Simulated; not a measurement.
# Er2As4Cu2P, PBE: a self-consistent calculation at fixed positions

Program: an electronic-structure code (development build), plane waves with its own PAW datasets. The cell is a crystal's, with a point defect. It was generated, and needn't be a real material.

## Input

Lengths are in Å, energies in eV and positions fractional. Keys for the starting density, mixing and convergence are left out.

```yaml
crystal:
  lattice:
    - [3.969213, 0.006072, 0.022152]
    - [0.006072, 4.018687, 0.023677]
    - [0.05618, 0.060047, 10.163166]
  atoms:
    - { symbol: Er, position: [0.25058, 0.259958, 0.235811] }
    - { symbol: Er, position: [0.758151, 0.743635, 0.761719] }
    - { symbol: As, position: [0.752625, 0.2645, 0.993971] }
    - { symbol: As, position: [0.249768, 0.740596, 0.004113] }
    - { symbol: As, position: [0.75049, 0.750593, 0.340461] }
    - { symbol: As, position: [0.250509, 0.248247, 0.664664] }
    - { symbol: Cu, position: [0.743081, 0.25025, 0.502415] }
    - { symbol: Cu, position: [0.253506, 0.738587, 0.498433] }
    - { symbol: P, position: [0.740323, 0.869393, 0.114786] }
kpoints:
  mp_grid: { grid: [5, 5, 2], shift: [0.5, 0.5, 0.5] }
magnetization:
  spin_polarized: false
scf:
  occupations: { method: cold, width: 0.1097 }
  lower_state_search: "off"
hamiltonian:
  pseudopotentials: { kind: paw }
  xc: pbe
basis:
  ecutwfc: 420
```

## Result

- Free energy: -57604.2280 eV per cell, -6400.4698 eV per atom (its zero depends on the PAW datasets)
- Energy extrapolated to zero smearing: -57604.2597 eV per cell
- Valence electrons: 147
- k-points at the start of the run: 25
- Spin: not polarised

Electrons near each atom are the smooth valence density's integral over a sphere (radii in Å: Er 1.40, As 1.40, Cu 1.40, P 1.39). The spheres may overlap, only waves up to 11 Å⁻¹ are summed, and the values aren't ionic charges.

| Atom | Electrons |
|---|---|
| Er 1 | 20.13 |
| Er 2 | 20.01 |
| As 3 | 14.50 |
| As 4 | 14.26 |
| As 5 | 14.34 |
| As 6 | 14.18 |
| Cu 7 | 18.45 |
| Cu 8 | 18.45 |
| P 9 | 5.45 |

Long-wave Fourier components of the smooth valence density, as its integral over the cell times exp(-iG·r), in electrons:

| h k l | d, Å | Re | Im |
|---|---|---|---|
| 0 0 1 | 10.162 | -16.5 | -2.45 |
| 0 0 2 | 5.081 | 12.1 | -3.59 |
| 0 1 0 | 4.019 | -2.59 | 1.95 |
| 1 0 0 | 3.969 | -0.21 | 2.65 |
| 0 1 1 | 3.752 | -10.4 | 0.14 |
| 0 1 -1 | 3.722 | 11.5 | 1.62 |
| 1 0 1 | 3.711 | -11.6 | 2.30 |
| 1 0 -1 | 3.683 | 13.9 | 0.40 |
| 0 0 3 | 3.387 | 3.70 | -2.43 |
| 0 1 2 | 3.170 | -22.5 | -0.70 |
| 1 0 2 | 3.145 | -23.6 | 1.13 |
| 0 1 -2 | 3.134 | 20.3 | 2.07 |
| 1 0 -2 | 3.111 | 20.4 | 0.47 |
| 1 1 0 | 2.828 | -0.92 | 2.94 |

This state isn't known to be the ground state.
